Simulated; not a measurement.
# Ho2O10Si4, r2SCAN: a self-consistent calculation at fixed positions

Program: an electronic-structure code (development build), plane waves with its own PAW datasets. The cell is a known structure type with other elements put in, at an estimated volume. It was generated, and needn't be a real material.

## Input

Lengths are in Å, energies in eV and positions fractional. Keys for the starting density, mixing and convergence are left out.

```yaml
crystal:
  lattice:
    - [4.511644, 0.0, 0.0]
    - [0.0, 7.29044, 0.0]
    - [-1.884517, 0.0, 6.437857]
  atoms:
    - { symbol: Ho, position: [0.16181, 0.25, 0.41293] }
    - { symbol: Ho, position: [0.83819, 0.75, 0.58707] }
    - { symbol: O, position: [0.0704, 0.25, 0.9922] }
    - { symbol: O, position: [0.9296, 0.75, 0.0078] }
    - { symbol: O, position: [0.5992, 0.25, 0.2151] }
    - { symbol: O, position: [0.4008, 0.75, 0.7849] }
    - { symbol: O, position: [0.8394, 0.0811, 0.642] }
    - { symbol: O, position: [0.1606, 0.5811, 0.358] }
    - { symbol: O, position: [0.1606, 0.9189, 0.358] }
    - { symbol: O, position: [0.8394, 0.4189, 0.642] }
    - { symbol: O, position: [0.4918, 0.25, 0.812] }
    - { symbol: O, position: [0.5082, 0.75, 0.188] }
    - { symbol: Si, position: [0.82, 0.25, 0.7765] }
    - { symbol: Si, position: [0.18, 0.75, 0.2235] }
    - { symbol: Si, position: [0.399, 0.25, 0.0065] }
    - { symbol: Si, position: [0.601, 0.75, 0.9935] }
kpoints:
  mp_grid: { grid: [4, 3, 3], shift: [0.5, 0.5, 0.0] }
magnetization:
  spin_polarized: false
scf:
  occupations: { method: fermi_dirac, width: 0.103 }
  lower_state_search: standard
hamiltonian:
  pseudopotentials: { kind: paw }
  xc: r2scan
basis:
  ecutwfc: 500
```

## Result

- Free energy: -30911.9685 eV per cell, -1931.9980 eV per atom (its zero depends on the PAW datasets)
- Energy extrapolated to zero smearing: -30911.5266 eV per cell
- Valence electrons: 118
- k-points at the start of the run: 18 (the crystal's symmetry wasn't imposed)
- Spin: not polarised

Electrons near each atom are the smooth valence density's integral over a sphere (radii in Å: Ho 1.40, O 0.95, Si 1.40). The spheres may overlap, only waves up to 11 Å⁻¹ are summed, and the values aren't ionic charges.

| Atom | Electrons |
|---|---|
| Ho 1 | 18.74 |
| Ho 2 | 18.74 |
| O 3 | 6.19 |
| O 4 | 6.19 |
| O 5 | 5.95 |
| O 6 | 5.95 |
| O 7 | 5.90 |
| O 8 | 5.90 |
| O 9 | 5.90 |
| O 10 | 5.90 |
| O 11 | 6.16 |
| O 12 | 6.16 |
| Si 13 | 8.79 |
| Si 14 | 8.79 |
| Si 15 | 8.81 |
| Si 16 | 8.81 |

Long-wave Fourier components of the smooth valence density, as its integral over the cell times exp(-iG·r), in electrons:

| h k l | d, Å | Re | Im |
|---|---|---|---|
| 0 0 1 | 6.438 | -21.6 | 0.00 |
| 0 1 1 | 4.826 | -5.46 | 0.00 |
| 0 1 -1 | 4.826 | 5.47 | 0.00 |
| 1 0 0 | 4.330 | 17.7 | 0.00 |
| 1 0 -1 | 4.177 | 4.22 | 0.00 |
| 1 1 0 | 3.723 | -15.5 | 0.00 |
| 1 -1 0 | 3.723 | 15.5 | 0.00 |
| 0 2 0 | 3.645 | -55.4 | 0.00 |
| 1 1 -1 | 3.624 | 15.8 | 0.00 |
| 1 -1 -1 | 3.624 | -15.8 | 0.00 |
| 0 0 2 | 3.219 | 2.86 | 0.00 |
| 1 0 1 | 3.201 | -38.7 | 0.00 |
| 0 2 1 | 3.172 | 0.18 | 0.00 |
| 0 2 -1 | 3.172 | 0.17 | 0.00 |

This state isn't known to be the ground state.
